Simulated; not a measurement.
# PdCl4Tl2MgCGeAu, a composed functional: a self-consistent calculation at fixed positions

Program: an electronic-structure code (development build), plane waves with its own PAW datasets. The cell is a stack of two films. It was generated, and needn't be a real material.

## Input

Lengths are in Å, energies in eV and positions fractional. Keys for the starting density, mixing and convergence are left out.

```yaml
crystal:
  lattice:
    - [6.476788, 0.025462, -0.003753]
    - [-0.016496, -4.213251, 0.079369]
    - [-0.006131, -0.20013, 10.748118]
  atoms:
    - { symbol: Pd, position: [0.60734, 0.23051, 0.257852] }
    - { symbol: Cl, position: [0.857184, 0.24651, 0.421577] }
    - { symbol: Cl, position: [0.404392, 0.215276, 0.423536] }
    - { symbol: Cl, position: [0.39428, 0.227717, 0.109872] }
    - { symbol: Cl, position: [0.836398, 0.245073, 0.100216] }
    - { symbol: Tl, position: [0.613233, 0.755084, 0.622281] }
    - { symbol: Tl, position: [0.119243, 0.736551, 0.258688] }
    - { symbol: Mg, position: [0.677783, 0.973782, 0.852642] }
    - { symbol: C, position: [0.947023, 0.465117, 0.862849] }
    - { symbol: Ge, position: [0.182036, 0.989282, 0.853836] }
    - { symbol: Au, position: [0.436075, 0.484645, 0.848079] }
kpoints:
  mp_grid: { grid: [3, 4, 2], shift: [0.0, 0.0, 0.5] }
magnetization:
  spin_polarized: false
scf:
  occupations: { method: gaussian, width: 0.0137 }
  lower_state_search: "off"
hamiltonian:
  pseudopotentials: { kind: paw }
  xc: { exchange: { rpbe: 0.58, pbe: 0.42 }, correlation: lda }
basis:
  ecutwfc: 420
```

## Result

- Free energy: -54305.0884 eV per cell, -4936.8262 eV per atom (its zero depends on the PAW datasets)
- Energy extrapolated to zero smearing: -54305.0881 eV per cell
- Valence electrons: 119
- k-points at the start of the run: 12
- Spin: not polarised

Electrons near each atom are the smooth valence density's integral over a sphere (radii in Å: Pd 1.40, Cl 1.28, Tl 1.40, Mg 1.40, C 1.06, Ge 1.40, Au 1.40). The spheres may overlap, only waves up to 11 Å⁻¹ are summed, and the values aren't ionic charges.

| Atom | Electrons |
|---|---|
| Pd 1 | 17.70 |
| Cl 2 | 6.25 |
| Cl 3 | 6.34 |
| Cl 4 | 6.44 |
| Cl 5 | 6.30 |
| Tl 6 | 11.21 |
| Tl 7 | 11.16 |
| Mg 8 | 8.90 |
| C 9 | 3.14 |
| Ge 10 | 12.58 |
| Au 11 | 17.96 |

Long-wave Fourier components of the smooth valence density, as its integral over the cell times exp(-iG·r), in electrons:

| h k l | d, Å | Re | Im |
|---|---|---|---|
| 0 0 1 | 10.742 | 15.4 | 0.72 |
| 1 0 0 | 6.477 | -26.7 | 3.65 |
| 1 0 -1 | 5.549 | -6.12 | -1.65 |
| 1 0 1 | 5.544 | 6.09 | -18.1 |
| 0 0 2 | 5.371 | -27.6 | 29.4 |
| 0 1 0 | 4.211 | 4.62 | -15.6 |
| 1 0 -2 | 4.136 | -5.64 | 2.96 |
| 1 0 2 | 4.133 | 20.5 | -0.49 |
| 0 1 1 | 3.971 | -20.7 | -5.95 |
| 0 1 -1 | 3.872 | 21.5 | -4.39 |
| 0 0 3 | 3.581 | -28.1 | 21.9 |
| 1 -1 0 | 3.543 | -1.73 | -9.66 |
| 1 1 0 | 3.518 | 17.2 | 14.4 |
| 1 -1 -1 | 3.397 | 24.6 | -32.1 |

This state isn't known to be the ground state.
